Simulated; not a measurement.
# O4I2Bi2Li2, BLYP: a self-consistent calculation at fixed positions

Program: an electronic-structure code (development build), plane waves with its own PAW datasets. The cell is a known structure type with other elements put in, at an estimated volume, with no exact symmetry. It was generated, and needn't be a real material.

## Input

Lengths are in Å, energies in eV and positions fractional. Keys for the starting density, mixing and convergence are left out.

```yaml
crystal:
  lattice:
    - [5.62384937, -0.00673437, 0.18672391]
    - [2.81973041, -6.60044259, 0.16513517]
    - [-0.17968531, 0.0595912, -5.50837102]
  atoms:
    - { symbol: O, position: [0.234781, 0.995345, 0.970464] }
    - { symbol: O, position: [0.767899, 0.980899, 0.483453] }
    - { symbol: O, position: [0.765117, 0.99034, 0.968767] }
    - { symbol: O, position: [0.202649, 0.013717, 0.525062] }
    - { symbol: I, position: [0.701823, 0.540423, 0.70247] }
    - { symbol: I, position: [0.241488, 0.496587, 0.241379] }
    - { symbol: Bi, position: [0.067791, 0.870247, 0.744263] }
    - { symbol: Bi, position: [0.918427, 0.189618, 0.26089] }
    - { symbol: Li, position: [0.404902, 0.203557, 0.739786] }
    - { symbol: Li, position: [0.590581, 0.757754, 0.261018] }
kpoints:
  mp_grid: { grid: [4, 3, 4], shift: [0.0, 0.5, 0.0] }
magnetization:
  spin_polarized: false
scf:
  occupations: { method: fermi_dirac, width: 0.0673 }
  lower_state_search: "off"
hamiltonian:
  pseudopotentials: { kind: paw }
  xc: blyp
basis:
  ecutwfc: 420
```

## Result

- Free energy: -42597.0444 eV per cell, -4259.7044 eV per atom (its zero depends on the PAW datasets)
- Energy extrapolated to zero smearing: -42597.0000 eV per cell
- Valence electrons: 94
- k-points at the start of the run: 26
- Spin: not polarised

Electrons near each atom are the smooth valence density's integral over a sphere (radii in Å: O 0.95, I 1.40, Bi 1.40, Li 1.40). The spheres may overlap, only waves up to 11 Å⁻¹ are summed, and the values aren't ionic charges.

| Atom | Electrons |
|---|---|
| O 1 | 5.68 |
| O 2 | 5.57 |
| O 3 | 5.57 |
| O 4 | 5.72 |
| I 5 | 15.12 |
| I 6 | 15.13 |
| Bi 7 | 13.35 |
| Bi 8 | 12.65 |
| Li 9 | 2.39 |
| Li 10 | 2.34 |

Long-wave Fourier components of the smooth valence density, as its integral over the cell times exp(-iG·r), in electrons:

| h k l | d, Å | Re | Im |
|---|---|---|---|
| 0 1 0 | 6.596 | 7.63 | 1.75 |
| 0 0 1 | 5.498 | -5.08 | 1.78 |
| 1 1 0 | 5.169 | 18.0 | -3.12 |
| 1 0 0 | 5.164 | 16.4 | 0.47 |
| 0 1 -1 | 4.269 | 18.7 | -7.38 |
| 0 1 1 | 4.179 | -13.8 | 6.64 |
| 1 1 -1 | 3.903 | -13.5 | 1.69 |
| 1 0 -1 | 3.866 | 10.4 | -1.11 |
| 1 0 1 | 3.670 | -11.4 | -7.66 |
| 1 1 1 | 3.643 | 10.9 | 7.00 |
| 1 2 0 | 3.464 | 6.53 | 0.20 |
| 1 -1 0 | 3.460 | 12.7 | 2.07 |
| 0 2 0 | 3.298 | 29.2 | -1.81 |
| 1 2 -1 | 3.010 | 36.0 | -8.83 |

This state isn't known to be the ground state.
